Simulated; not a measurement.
# PrAg2Si2, LDA with spin-orbit coupling: a self-consistent calculation at fixed positions

Program: an electronic-structure code (development build), plane waves with its own PAW datasets. The cell is strained, with displaced atoms. It was generated, and needn't be a real material.

## Input

Lengths are in Å, energies in eV and positions fractional. Keys for the starting density, mixing and convergence are left out.

```yaml
crystal:
  lattice:
    - [0.004914, 4.200563, -0.00499]
    - [4.223828, 0.004914, -0.016586]
    - [2.135284, 2.10903, -5.304666]
  atoms:
    - { symbol: Pr, position: [0.982008, 0.081931, 0.983919], spin: 2, spin_axis: [0.35034, 0.34604, -0.87036] }
    - { symbol: Ag, position: [0.713586, 0.244866, 0.508278] }
    - { symbol: Ag, position: [0.256062, 0.714918, 0.505827] }
    - { symbol: Si, position: [0.383105, 0.35249, 0.265051] }
    - { symbol: Si, position: [0.639002, 0.594865, 0.792546] }
kpoints:
  mp_grid: { grid: [5, 5, 4], shift: [0.5, 0.5, 0.0] }
magnetization:
  noncollinear: true
  spin_orbit: true
scf:
  occupations: { method: fermi_dirac, width: 0.0637 }
hamiltonian:
  pseudopotentials: { kind: paw_fr }
  xc: lda
basis:
  ecutwfc: 420
```

## Result

- Free energy: -22897.9375 eV per cell, -4579.5875 eV per atom (its zero depends on the PAW datasets)
- Energy extrapolated to zero smearing: -22897.8675 eV per cell
- Valence electrons: 59
- k-points at the start of the run: 100
- Spin: spinor wavefunctions
- Total spin moment of the cell: about (-1.4, 1.4, -0.6) μB

Electrons near each atom are the smooth valence density's integral over a sphere (radii in Å: Pr 1.40, Ag 1.40, Si 1.40). The spheres may overlap, only waves up to 11 Å⁻¹ are summed, and the values aren't ionic charges. The spin moments are the program's own, under a smooth weight round each atom that overlaps its neighbours', so an atom can show some of a neighbour's spin and they needn't add up to the total.

| Atom | Electrons | Spin moment (x, y, z), μB |
|---|---|---|
| Pr 1 | 10.48 | -1.21, 1.21, -0.56 |
| Ag 2 | 18.40 | 0.00, 0.00, 0.00 |
| Ag 3 | 18.40 | 0.00, 0.00, 0.00 |
| Si 4 | 3.63 | 0.00, 0.00, 0.00 |
| Si 5 | 3.48 | 0.00, 0.00, 0.00 |

Long-wave Fourier components of the smooth valence density, as its integral over the cell times exp(-iG·r), in electrons:

| h k l | d, Å | Re | Im |
|---|---|---|---|
| 0 0 1 | 5.294 | -22.9 | 2.35 |
| 0 1 1 | 3.934 | 7.13 | -2.87 |
| 0 1 0 | 3.913 | 1.14 | -4.64 |
| 1 0 1 | 3.908 | 8.28 | 2.59 |
| 1 0 0 | 3.901 | 1.03 | 0.71 |
| 1 1 1 | 2.982 | -17.3 | -6.28 |
| 1 -1 0 | 2.975 | -18.0 | 3.46 |
| 0 1 2 | 2.719 | 2.93 | -1.77 |
| 1 0 2 | 2.705 | 2.51 | 1.13 |
| 1 0 -1 | 2.699 | 8.95 | 0.63 |
| 0 1 -1 | 2.698 | 6.69 | -2.10 |
| 0 0 2 | 2.647 | 25.8 | -0.52 |
| 1 1 2 | 2.606 | 26.8 | 2.07 |
| 1 -1 -1 | 2.598 | 25.6 | 2.50 |

This state isn't known to be the ground state. An open f shell has many self-consistent states, and a run often ends in a higher one.
